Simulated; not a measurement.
# PdS2, r2SCAN with spin-orbit coupling: a self-consistent calculation at fixed positions

Program: an electronic-structure code (development build), plane waves with its own PAW datasets. The cell is a known structure type with other elements put in, at an estimated volume. It was generated, and needn't be a real material.

## Input

Lengths are in Å, energies in eV and positions fractional. Keys for the starting density, mixing and convergence are left out.

```yaml
crystal:
  lattice:
    - [3.269455, 0.0, 0.0]
    - [-1.634728, 2.831436, 0.0]
    - [0.0, 0.0, 5.719107]
  atoms:
    - { symbol: Pd, position: [0.0, 0.0, 0.0] }
    - { symbol: S, position: [0.3333, 0.6667, 0.25] }
    - { symbol: S, position: [0.6667, 0.3333, 0.75] }
kpoints:
  mp_grid: { grid: [6, 6, 3], shift: [0.0, 0.0, 0.0] }
magnetization:
  noncollinear: true
  spin_orbit: true
scf:
  occupations: { method: fermi_dirac }
hamiltonian:
  pseudopotentials: { kind: paw_fr }
  xc: r2scan
basis:
  ecutwfc: 500
```

## Result

- Free energy: -8789.8187 eV per cell, -2929.9396 eV per atom (its zero depends on the PAW datasets)
- Energy extrapolated to zero smearing: -8789.8123 eV per cell
- Valence electrons: 30
- k-points at the start of the run: 34
- Spin: spinor wavefunctions, with every site's spin moment under 0.01 μB

Electrons near each atom are the smooth valence density's integral over a sphere (radii in Å: Pd 1.40, S 1.32). The spheres may overlap, only waves up to 11 Å⁻¹ are summed, and the values aren't ionic charges.

| Atom | Electrons |
|---|---|
| Pd 1 | 17.69 |
| S 2 | 5.37 |
| S 3 | 5.37 |

Long-wave Fourier components of the smooth valence density, as the integral over the cell of the density times exp(-iG·r), in electrons:

| h k l | d, Å | Re | Im |
|---|---|---|---|
| 0 0 1 | 5.719 | 15.7 | 0.00 |
| 0 0 2 | 2.860 | 6.44 | 0.00 |
| 0 1 0 | 2.831 | 8.71 | 0.00 |
| 1 0 0 | 2.831 | 8.71 | 0.00 |
| 1 -1 0 | 2.831 | 8.71 | 0.00 |
| 0 1 1 | 2.538 | 13.1 | 0.00 |
| 0 1 -1 | 2.538 | 6.75 | 0.00 |
| 1 0 1 | 2.538 | 6.75 | 0.00 |
| 1 0 -1 | 2.538 | 13.1 | 0.00 |
| 1 -1 1 | 2.538 | 13.1 | 0.00 |
| 1 -1 -1 | 2.538 | 6.75 | 0.00 |
| 0 1 2 | 2.012 | 8.22 | 0.00 |
| 0 1 -2 | 2.012 | 8.23 | 0.00 |
| 1 0 2 | 2.012 | 8.23 | 0.00 |

This state isn't known to be the ground state.
